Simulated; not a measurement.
# Co4Pr4Al2, PBE: a self-consistent calculation at fixed positions

Program: an electronic-structure code (development build), plane waves with its own PAW datasets. The cell matches entry 8104101 of the Crystallography Open Database, at 0.978 times its volume per atom.

## Input

Lengths are in Å, energies in eV and positions fractional. Keys for the starting density, mixing and convergence are left out.

```yaml
crystal:
  lattice:
    - [-2.06394524, 2.76552386, 4.33710363]
    - [4.12789048, -5.53104771, 8.67420725]
    - [2.06394524, 2.76552386, -4.33710363]
  atoms:
    - { symbol: Co, position: [0.7307, 0.25, 0.2307] }
    - { symbol: Co, position: [0.7307, 0.75, 0.2307] }
    - { symbol: Co, position: [0.2693, 0.25, 0.7693] }
    - { symbol: Co, position: [0.2693, 0.75, 0.7693] }
    - { symbol: Pr, position: [0.29762, 0.39881, 0.5] }
    - { symbol: Pr, position: [0.29762, 0.89881, 0.5] }
    - { symbol: Pr, position: [0.70238, 0.10119, 0.5] }
    - { symbol: Pr, position: [0.70238, 0.60119, 0.5] }
    - { symbol: Al, position: [0.0, 0.0, 0.0] }
    - { symbol: Al, position: [0.0, 0.5, 0.0] }
kpoints:
  mp_grid: { grid: [4, 3, 5], shift: [0.5, 0.5, 0.5] }
magnetization:
  spin_polarized: true
scf:
  occupations: { method: methfessel_paxton, width: 0.2417 }
hamiltonian:
  pseudopotentials: { kind: paw }
  xc: pbe
basis:
  ecutwfc: 420
```

## Result

- Free energy: -49320.5377 eV per cell, -4932.0538 eV per atom (its zero depends on the PAW datasets)
- Energy extrapolated to zero smearing: -49320.5283 eV per cell
- Valence electrons: 126
- k-points at the start of the run: 30
- Spin: collinear
- Total spin moment of the cell: about 7.5 μB

Electrons near each atom are the smooth valence density's integral over a sphere (radii in Å: Co 1.39, Pr 1.40, Al 1.40). The spheres may overlap, only waves up to 11 Å⁻¹ are summed, and the values aren't ionic charges. The spin moments are the program's own, from other spheres that don't overlap.

| Atom | Electrons | Spin moment, μB |
|---|---|---|
| Co 1 | 16.66 | -0.56 |
| Co 2 | 16.66 | -0.56 |
| Co 3 | 16.66 | -0.56 |
| Co 4 | 16.66 | -0.56 |
| Pr 5 | 10.52 | 2.08 |
| Pr 6 | 10.52 | 2.08 |
| Pr 7 | 10.52 | 2.08 |
| Pr 8 | 10.52 | 2.08 |
| Al 9 | 2.23 | 0.02 |
| Al 10 | 2.23 | 0.02 |

Long-wave Fourier components of the smooth valence density, as the integral over the cell of the density times exp(-iG·r), in electrons:

| h k l | d, Å | Re | Im |
|---|---|---|---|
| 0 2 -1 | 4.664 | -14.5 | 0.00 |
| 1 0 0 | 4.664 | -14.5 | 0.00 |
| 1 2 -1 | 4.337 | 33.7 | 0.00 |
| 1 0 -1 | 3.727 | -44.9 | 0.00 |
| 0 2 0 | 3.727 | -44.9 | 0.00 |
| 0 0 1 | 3.308 | -17.7 | 0.00 |
| 1 -2 0 | 3.308 | -17.7 | 0.00 |
| 1 -2 1 | 2.765 | -26.2 | 0.00 |
| 1 2 -2 | 2.630 | 21.2 | 0.00 |
| 2 0 -1 | 2.630 | 21.2 | 0.00 |
| 0 4 -1 | 2.630 | 21.2 | 0.00 |
| 1 2 0 | 2.630 | 21.2 | 0.00 |
| 1 4 -2 | 2.562 | 8.37 | 0.00 |
| 2 2 -1 | 2.562 | 8.37 | 0.00 |

This state isn't known to be the ground state. An open f shell has many self-consistent states, and a run often ends in a higher one.
